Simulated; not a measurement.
# P2Zn4, PBE: a self-consistent calculation at fixed positions

Program: an electronic-structure code (development build), plane waves with its own PAW datasets. The cell is a known structure type with other elements put in, then strained and with its atoms displaced. It was generated, and needn't be a real material.

## Input

Lengths are in Å, energies in eV and positions fractional. Keys for the starting density, mixing and convergence are left out.

```yaml
crystal:
  lattice:
    - [3.511982, -0.057983, 0.004418]
    - [0.702245, 5.35129, 0.027987]
    - [1.603884, 0.691432, 5.249244]
  atoms:
    - { symbol: P, position: [0.606051, 0.135268, 0.965947] }
    - { symbol: P, position: [0.375885, 0.856282, 0.038713] }
    - { symbol: Zn, position: [0.448628, 0.22059, 0.666911] }
    - { symbol: Zn, position: [0.56578, 0.775483, 0.330273] }
    - { symbol: Zn, position: [0.187538, 0.302409, 0.197631] }
    - { symbol: Zn, position: [0.818174, 0.683519, 0.813151] }
kpoints:
  mp_grid: { grid: [5, 4, 4], shift: [0.0, 0.5, 0.5] }
magnetization:
  spin_polarized: false
scf:
  occupations: { method: fermi_dirac }
  lower_state_search: "off"
hamiltonian:
  pseudopotentials: { kind: paw }
  xc: pbe
basis:
  ecutwfc: 420
```

## Result

- Free energy: -14777.0549 eV per cell, -2462.8425 eV per atom (its zero depends on the PAW datasets)
- Energy extrapolated to zero smearing: -14777.0284 eV per cell
- Valence electrons: 58
- k-points at the start of the run: 40
- Spin: not polarised

Electrons near each atom are the smooth valence density's integral over a sphere (radii in Å: P 1.39, Zn 1.40). The spheres may overlap, only waves up to 11 Å⁻¹ are summed, and the values aren't ionic charges.

| Atom | Electrons |
|---|---|
| P 1 | 6.50 |
| P 2 | 6.37 |
| Zn 3 | 11.71 |
| Zn 4 | 11.69 |
| Zn 5 | 11.64 |
| Zn 6 | 11.58 |

Long-wave Fourier components of the smooth valence density, as its integral over the cell times exp(-iG·r), in electrons:

| h k l | d, Å | Re | Im |
|---|---|---|---|
| 0 1 0 | 5.309 | 0.62 | -0.17 |
| 0 0 1 | 5.244 | 4.17 | -0.44 |
| 0 1 1 | 4.024 | 0.32 | 0.17 |
| 0 1 -1 | 3.493 | -1.51 | 1.07 |
| 1 0 0 | 3.354 | -13.0 | 0.43 |
| 1 0 1 | 3.264 | -2.93 | 0.01 |
| 1 1 1 | 2.995 | -15.7 | 0.20 |
| 1 1 0 | 2.929 | -25.1 | -0.15 |
| 1 -1 0 | 2.751 | 11.4 | -0.97 |
| 0 2 0 | 2.655 | -26.7 | -1.42 |
| 0 0 2 | 2.622 | -17.1 | 0.57 |
| 1 -1 1 | 2.606 | 23.3 | -1.96 |
| 1 0 -1 | 2.527 | 15.7 | 0.01 |
| 0 2 1 | 2.515 | 17.1 | 0.69 |

This state isn't known to be the ground state.
